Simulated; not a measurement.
# Sc5Pd4Si6B, PBE +U: a self-consistent calculation at fixed positions

Program: an electronic-structure code (development build), plane waves with its own PAW datasets. The cell is a crystal's, with a point defect. It was generated, and needn't be a real material.

## Input

Lengths are in Å, energies in eV and positions fractional. Keys for the starting density, mixing and convergence are left out.

```yaml
crystal:
  lattice:
    - [-2.034956, 4.778753, 6.648483]
    - [4.007562, -0.038238, 0.008647]
    - [1.943994, 4.75118, -6.65615]
  atoms:
    - { symbol: Sc, position: [0.006684, 0.0082, 0.998405] }
    - { symbol: Sc, position: [0.285868, 0.27859, 0.737548] }
    - { symbol: Sc, position: [0.719204, 0.713921, 0.274783] }
    - { symbol: Sc, position: [0.679355, 0.492918, 0.690868] }
    - { symbol: Sc, position: [0.349866, 0.546455, 0.325497] }
    - { symbol: Pd, position: [0.43623, 0.190952, 0.090145], spin: 1.0 }
    - { symbol: Pd, position: [0.882593, 0.145281, 0.562527], spin: 1.0 }
    - { symbol: Pd, position: [0.557766, 0.822859, 0.903857], spin: 1.0 }
    - { symbol: Pd, position: [0.098182, 0.845591, 0.439876], spin: 1.0 }
    - { symbol: Si, position: [0.717353, 0.36673, 0.030507] }
    - { symbol: Si, position: [0.986521, 0.332441, 0.270368] }
    - { symbol: Si, position: [0.278, 0.663166, 0.968272] }
    - { symbol: Si, position: [0.025387, 0.663088, 0.721238] }
    - { symbol: Si, position: [0.413442, 0.908131, 0.59549] }
    - { symbol: Si, position: [0.571731, 0.064567, 0.432721] }
    - { symbol: B, position: [0.920999, 0.54614, 0.836517] }
kpoints:
  mp_grid: { grid: [3, 5, 3], shift: [0.0, 0.0, 0.5] }
magnetization:
  spin_polarized: true
scf:
  occupations: { method: cold, width: 0.1733 }
hamiltonian:
  pseudopotentials: { kind: paw }
  xc: pbe
  hubbard:
    sites: [{ species: Pd, l: d, u_eff: 3.69 }]
    projectors: all-electron-ortho-atomic
basis:
  ecutwfc: 420
```

## Result

- Free energy: -42543.3894 eV per cell, -2658.9618 eV per atom (its zero depends on the PAW datasets)
- Energy extrapolated to zero smearing: -42543.3838 eV per cell
- Valence electrons: 154
- k-points at the start of the run: 23
- Spin: collinear, with every site's spin moment under 0.01 μB

Electrons near each atom are the smooth valence density's integral over a sphere (radii in Å: Sc 1.40, Pd 1.40, Si 1.40, B 1.15). The spheres may overlap, only waves up to 11 Å⁻¹ are summed, and the values aren't ionic charges.

| Atom | Electrons |
|---|---|
| Sc 1 | 9.50 |
| Sc 2 | 9.70 |
| Sc 3 | 9.57 |
| Sc 4 | 9.95 |
| Sc 5 | 9.63 |
| Pd 6 | 17.65 |
| Pd 7 | 17.56 |
| Pd 8 | 17.71 |
| Pd 9 | 17.58 |
| Si 10 | 3.62 |
| Si 11 | 3.49 |
| Si 12 | 3.68 |
| Si 13 | 4.56 |
| Si 14 | 3.87 |
| Si 15 | 3.87 |
| B 16 | 3.59 |

Long-wave Fourier components of the smooth valence density, as its integral over the cell times exp(-iG·r), in electrons:

| h k l | d, Å | Re | Im |
|---|---|---|---|
| 0 0 1 | 7.754 | -2.62 | 4.24 |
| 1 0 0 | 7.743 | -7.50 | 2.33 |
| 1 0 -1 | 6.657 | -22.5 | -3.54 |
| 1 0 1 | 4.764 | -37.5 | -0.36 |
| 1 0 -2 | 4.025 | 6.58 | -1.73 |
| 2 0 -1 | 4.021 | 14.2 | 1.33 |
| 0 0 2 | 3.877 | 14.1 | 3.79 |
| 2 0 0 | 3.871 | 15.5 | 4.15 |
| 0 1 0 | 3.841 | 14.1 | 2.46 |
| 1 -1 -1 | 3.832 | 13.3 | 0.45 |
| 1 -1 0 | 3.719 | 16.0 | -1.89 |
| 0 1 1 | 3.669 | 8.94 | -3.24 |
| 2 0 -2 | 3.328 | 4.15 | -4.78 |
| 0 1 -1 | 3.253 | -3.42 | -1.92 |

This state isn't known to be the ground state.
